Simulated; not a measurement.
# K2Al2Si2O8, PBE: a self-consistent calculation at fixed positions

Program: an electronic-structure code (development build), plane waves with its own PAW datasets. The cell is a slab in vacuum. It was generated, and needn't be a real material.

## Input

Lengths are in Å, energies in eV and positions fractional. Keys for the starting density, mixing and convergence are left out.

```yaml
crystal:
  lattice:
    - [8.807111, 0.0, 0.0]
    - [0.052855, -5.253767, 0.0]
    - [0.0, 0.0, 20.14897217]
  atoms:
    - { symbol: K, position: [0.244685, 0.576977, 0.57479621] }
    - { symbol: K, position: [0.749492, 0.581797, 0.57560195] }
    - { symbol: Al, position: [0.04445, 0.586353, 0.42185775] }
    - { symbol: Al, position: [0.547004, 0.085805, 0.50032903] }
    - { symbol: Si, position: [0.427685, 0.580793, 0.42224505] }
    - { symbol: Si, position: [0.933404, 0.077442, 0.50063743] }
    - { symbol: O, position: [0.489276, 0.884073, 0.43485895] }
    - { symbol: O, position: [0.990795, 0.277224, 0.43746006] }
    - { symbol: O, position: [0.493498, 0.975068, 0.57814225] }
    - { symbol: O, position: [0.992025, 0.793108, 0.48710413] }
    - { symbol: O, position: [0.492219, 0.404067, 0.48459713] }
    - { symbol: O, position: [0.992284, 0.194981, 0.57340553] }
    - { symbol: O, position: [0.250808, 0.582368, 0.4247716] }
    - { symbol: O, position: [0.755151, 0.078125, 0.49863646] }
kpoints:
  mp_grid: { grid: [2, 4, 1], shift: [0.5, 0.5, 0.0] }
magnetization:
  spin_polarized: true
scf:
  occupations: { method: fermi_dirac, width: 0.041 }
hamiltonian:
  pseudopotentials: { kind: paw }
  xc: pbe
efield:
  axis: 3
  dipole_correction: true
basis:
  ecutwfc: 420
```

## Result

- Free energy: -9970.6617 eV per cell, -712.1901 eV per atom (its zero depends on the PAW datasets)
- Energy extrapolated to zero smearing: -9970.6478 eV per cell
- Valence electrons: 80
- k-points at the start of the run: 4
- Spin: collinear
- Total spin moment of the cell: about 0.0 μB

Electrons near each atom are the smooth valence density's integral over a sphere (radii in Å: K 1.40, Al 1.40, Si 1.40, O 0.95). The spheres may overlap, only waves up to 11 Å⁻¹ are summed, and the values aren't ionic charges. The spin moments are the program's own, from other spheres that don't overlap.

| Atom | Electrons | Spin moment, μB |
|---|---|---|
| K 1 | 7.78 | 0.00 |
| K 2 | 7.80 | 0.00 |
| Al 3 | 3.44 | 0.00 |
| Al 4 | 4.18 | 0.00 |
| Si 5 | 5.87 | 0.04 |
| Si 6 | 7.06 | 0.00 |
| O 7 | 5.79 | 0.00 |
| O 8 | 5.81 | 0.00 |
| O 9 | 5.56 | -0.31 |
| O 10 | 5.88 | 0.00 |
| O 11 | 5.83 | 0.02 |
| O 12 | 5.66 | -0.05 |
| O 13 | 5.88 | 0.03 |
| O 14 | 5.91 | -0.02 |

Long-wave Fourier components of the smooth valence density, as the integral over the cell of the density times exp(-iG·r), in electrons:

| h k l | d, Å | Re | Im |
|---|---|---|---|
| 0 0 1 | 20.149 | -73.3 | 1.93 |
| 0 0 2 | 10.075 | 55.4 | -2.95 |
| 1 0 0 | 8.807 | 0.32 | 0.00 |
| 1 0 1 | 8.069 | -4.19 | -0.25 |
| 1 0 -1 | 8.069 | 3.06 | -1.47 |
| 0 0 3 | 6.716 | -31.6 | 2.37 |
| 1 0 2 | 6.630 | 7.36 | 2.08 |
| 1 0 -2 | 6.630 | -5.00 | 4.19 |
| 1 0 3 | 5.340 | -8.85 | -4.77 |
| 1 0 -3 | 5.340 | 5.20 | -7.28 |
| 0 1 0 | 5.254 | -4.16 | 2.52 |
| 0 1 1 | 5.084 | 3.54 | -1.23 |
| 0 1 -1 | 5.084 | 2.63 | -2.54 |
| 0 0 4 | 5.037 | 8.20 | -0.02 |

This state isn't known to be the ground state.
